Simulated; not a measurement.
# Al4Lu2Ge4, a composed functional: a self-consistent calculation at fixed positions

Program: an electronic-structure code (development build), plane waves with its own PAW datasets. The cell is strained, with displaced atoms. It was generated, and needn't be a real material.

## Input

Lengths are in Å, energies in eV and positions fractional. Keys for the starting density, mixing and convergence are left out.

```yaml
crystal:
  lattice:
    - [6.222965, 3.562796, 0.074804]
    - [-2.096397, 3.601032, -0.007804]
    - [0.065679, 0.023591, 6.629935]
  atoms:
    - { symbol: Al, position: [0.167329, 0.495158, 0.643999] }
    - { symbol: Al, position: [0.687978, 0.998919, 0.664308] }
    - { symbol: Al, position: [0.321719, 0.952643, 0.3417] }
    - { symbol: Al, position: [0.831725, 0.522327, 0.368129] }
    - { symbol: Lu, position: [0.998442, 0.025128, 0.969861] }
    - { symbol: Lu, position: [0.479799, 0.50413, 0.011011] }
    - { symbol: Ge, position: [0.16999, 0.500742, 0.255471] }
    - { symbol: Ge, position: [0.694558, 0.981081, 0.258912] }
    - { symbol: Ge, position: [0.356657, 0.986244, 0.739652] }
    - { symbol: Ge, position: [0.827251, 0.537455, 0.730842] }
kpoints:
  mp_grid: { grid: [3, 4, 3], shift: [0.0, 0.0, 0.0] }
magnetization:
  spin_polarized: false
scf:
  occupations: { method: gaussian, width: 0.0289 }
  lower_state_search: "off"
hamiltonian:
  pseudopotentials: { kind: paw }
  xc: { exchange: { slater: 0.23, rpw86: 0.77 }, correlation: pbe }
basis:
  ecutwfc: 420
```

## Result

- Free energy: -48746.0250 eV per cell, -4874.6025 eV per atom (its zero depends on the PAW datasets)
- Energy extrapolated to zero smearing: -48746.0246 eV per cell
- Valence electrons: 118
- k-points at the start of the run: 19
- Spin: not polarised

Electrons near each atom are the smooth valence density's integral over a sphere (radii in Å: Al 1.40, Lu 1.40, Ge 1.40). The spheres may overlap, only waves up to 11 Å⁻¹ are summed, and the values aren't ionic charges.

| Atom | Electrons |
|---|---|
| Al 1 | 2.22 |
| Al 2 | 2.41 |
| Al 3 | 2.23 |
| Al 4 | 2.35 |
| Lu 5 | 22.88 |
| Lu 6 | 22.88 |
| Ge 7 | 13.40 |
| Ge 8 | 13.25 |
| Ge 9 | 13.26 |
| Ge 10 | 13.48 |

Long-wave Fourier components of the smooth valence density, as its integral over the cell times exp(-iG·r), in electrons:

| h k l | d, Å | Re | Im |
|---|---|---|---|
| 1 0 0 | 7.169 | 0.38 | -0.48 |
| 0 0 1 | 6.629 | 36.3 | 2.77 |
| 1 0 1 | 4.918 | -1.63 | -1.49 |
| 1 0 -1 | 4.818 | 0.34 | -5.47 |
| 0 1 0 | 4.167 | -0.09 | 2.96 |
| 1 -1 0 | 3.614 | 17.9 | 7.86 |
| 1 1 0 | 3.591 | 13.0 | 1.14 |
| 2 0 0 | 3.585 | 12.4 | 8.58 |
| 0 1 -1 | 3.534 | 1.20 | -8.25 |
| 0 1 1 | 3.522 | -1.07 | 2.12 |
| 0 0 2 | 3.314 | -6.92 | 2.33 |
| 1 -1 1 | 3.191 | 69.9 | 6.47 |
| 2 0 1 | 3.181 | 5.70 | 11.0 |
| 1 1 1 | 3.167 | 69.3 | -0.92 |

This state isn't known to be the ground state.
